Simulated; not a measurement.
# Fe2C2O6, BLYP: a self-consistent calculation at fixed positions

Program: an electronic-structure code (development build), plane waves with its own PAW datasets. The cell is strained, with displaced atoms. It was generated, and needn't be a real material.

## Input

Lengths are in Å, energies in eV and positions fractional. Keys for the starting density, mixing and convergence are left out.

```yaml
crystal:
  lattice:
    - [4.35268, -0.001279, 0.000693]
    - [-2.177448, 3.765873, 0.001307]
    - [-2.176037, 1.257569, 4.2216]
  atoms:
    - { symbol: Fe, position: [0.007147, 0.007822, 0.991821] }
    - { symbol: Fe, position: [0.497334, 0.497682, 0.499364] }
    - { symbol: C, position: [0.241614, 0.743037, 0.754276] }
    - { symbol: C, position: [0.756322, 0.249532, 0.2588] }
    - { symbol: O, position: [0.528029, 0.739766, 0.747786] }
    - { symbol: O, position: [0.238059, 0.042872, 0.741498] }
    - { symbol: O, position: [0.952342, 0.4564, 0.747374] }
    - { symbol: O, position: [0.468239, 0.24512, 0.250309] }
    - { symbol: O, position: [0.736607, 0.949638, 0.245379] }
    - { symbol: O, position: [0.038228, 0.544632, 0.249225] }
kpoints:
  mp_grid: { grid: [5, 5, 4], shift: [0.0, 0.0, 0.5] }
magnetization:
  spin_polarized: false
scf:
  occupations: { method: cold, width: 0.0215 }
  lower_state_search: "off"
hamiltonian:
  pseudopotentials: { kind: paw }
  xc: blyp
basis:
  ecutwfc: 420
```

## Result

- Free energy: -12889.1312 eV per cell, -1288.9131 eV per atom (its zero depends on the PAW datasets)
- Energy extrapolated to zero smearing: -12889.1312 eV per cell
- Valence electrons: 76
- k-points at the start of the run: 50
- Spin: not polarised

Electrons near each atom are the smooth valence density's integral over a sphere (radii in Å: Fe 1.40, C 1.06, O 0.95). The spheres may overlap, only waves up to 11 Å⁻¹ are summed, and the values aren't ionic charges.

| Atom | Electrons |
|---|---|
| Fe 1 | 17.45 |
| Fe 2 | 17.56 |
| C 3 | 6.24 |
| C 4 | 6.37 |
| O 5 | 6.13 |
| O 6 | 6.14 |
| O 7 | 6.18 |
| O 8 | 6.20 |
| O 9 | 6.10 |
| O 10 | 6.16 |

Long-wave Fourier components of the smooth valence density, as its integral over the cell times exp(-iG·r), in electrons:

| h k l | d, Å | Re | Im |
|---|---|---|---|
| 0 0 1 | 4.221 | -0.36 | 0.62 |
| 1 -1 -1 | 3.613 | 0.19 | -1.10 |
| 1 0 0 | 3.612 | -0.02 | -0.61 |
| 0 1 0 | 3.608 | -0.31 | -0.55 |
| 1 -1 0 | 3.239 | 14.7 | -0.07 |
| 0 1 1 | 3.238 | 15.3 | 0.01 |
| 1 0 -1 | 3.237 | 14.3 | -1.50 |
| 1 0 1 | 2.425 | 27.2 | 0.98 |
| 1 -1 -2 | 2.425 | 27.0 | -0.62 |
| 0 1 -1 | 2.422 | 26.3 | -0.32 |
| 2 -1 -1 | 2.176 | 11.1 | -0.68 |
| 1 -2 -1 | 2.175 | 11.8 | 0.01 |
| 1 1 0 | 2.174 | 12.0 | -0.90 |
| 0 0 2 | 2.111 | -4.33 | 0.45 |

This state isn't known to be the ground state.
